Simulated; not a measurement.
# Au4SnRe2Hg, PBEsol: a self-consistent calculation at fixed positions

Program: an electronic-structure code (development build), plane waves with its own PAW datasets. The cell is a crystal's, with a point defect. It was generated, and needn't be a real material.

## Input

Lengths are in Å, energies in eV and positions fractional. Keys for the starting density, mixing and convergence are left out.

```yaml
crystal:
  lattice:
    - [-0.040992, 5.501331, 0.074626]
    - [5.594981, -0.040992, 0.054286]
    - [2.724166, 2.657547, -5.238463]
  atoms:
    - { symbol: Au, position: [9.0e-05, 0.994536, 0.00221] }
    - { symbol: Sn, position: [0.495789, 0.497395, 0.002066] }
    - { symbol: Re, position: [0.242093, 0.747693, 0.501369], spin: 2, spin_axis: [0.07466, -0.9932, -0.08934] }
    - { symbol: Re, position: [0.740605, 0.248445, 0.498182], spin: 2, spin_axis: [-0.92917, 0.14162, 0.34146] }
    - { symbol: Au, position: [0.605246, 0.599225, 0.272533] }
    - { symbol: Au, position: [0.406756, 0.875791, 0.721667] }
    - { symbol: Hg, position: [0.117062, 0.111464, 0.270538] }
    - { symbol: Au, position: [0.883994, 0.407137, 0.71815] }
kpoints:
  mp_grid: { grid: [4, 4, 4], shift: [0.5, 0.5, 0.5] }
magnetization:
  noncollinear: true
  spin_orbit: false
scf:
  occupations: { method: cold, width: 0.1292 }
hamiltonian:
  pseudopotentials: { kind: paw }
  xc: pbesol
basis:
  ecutwfc: 420
```

## Result

- Free energy: -93103.2035 eV per cell, -11637.9004 eV per atom (its zero depends on the PAW datasets)
- Energy extrapolated to zero smearing: -93103.1988 eV per cell
- Valence electrons: 140
- k-points at the start of the run: 32
- Spin: spinor wavefunctions, with every site's spin moment under 0.01 μB

Electrons near each atom are the smooth valence density's integral over a sphere (radii in Å: Au 1.40, Sn 1.40, Re 1.40, Hg 1.40). The spheres may overlap, only waves up to 11 Å⁻¹ are summed, and the values aren't ionic charges.

| Atom | Electrons |
|---|---|
| Au 1 | 18.14 |
| Sn 2 | 12.96 |
| Re 3 | 14.43 |
| Re 4 | 14.38 |
| Au 5 | 18.58 |
| Au 6 | 18.61 |
| Hg 7 | 19.47 |
| Au 8 | 18.57 |

Long-wave Fourier components of the smooth valence density, as its integral over the cell times exp(-iG·r), in electrons:

| h k l | d, Å | Re | Im |
|---|---|---|---|
| 0 0 1 | 5.301 | -7.29 | -1.56 |
| 0 1 0 | 4.989 | 2.54 | 1.24 |
| 1 0 0 | 4.937 | 3.05 | -0.02 |
| 0 1 1 | 4.907 | 1.33 | -1.68 |
| 1 0 1 | 4.828 | 1.94 | -2.13 |
| 1 -1 0 | 3.952 | 4.55 | -1.65 |
| 1 1 1 | 3.892 | 2.62 | -4.13 |
| 1 1 0 | 3.188 | 37.8 | -46.5 |
| 1 -1 -1 | 3.177 | 40.7 | 49.3 |
| 1 -1 1 | 3.160 | 37.5 | -48.1 |
| 1 1 2 | 3.088 | 35.2 | 49.5 |
| 0 1 -1 | 3.015 | 7.43 | 1.71 |
| 1 0 -1 | 3.011 | 6.12 | 0.62 |
| 0 1 2 | 2.961 | 5.41 | 0.32 |

This state isn't known to be the ground state.
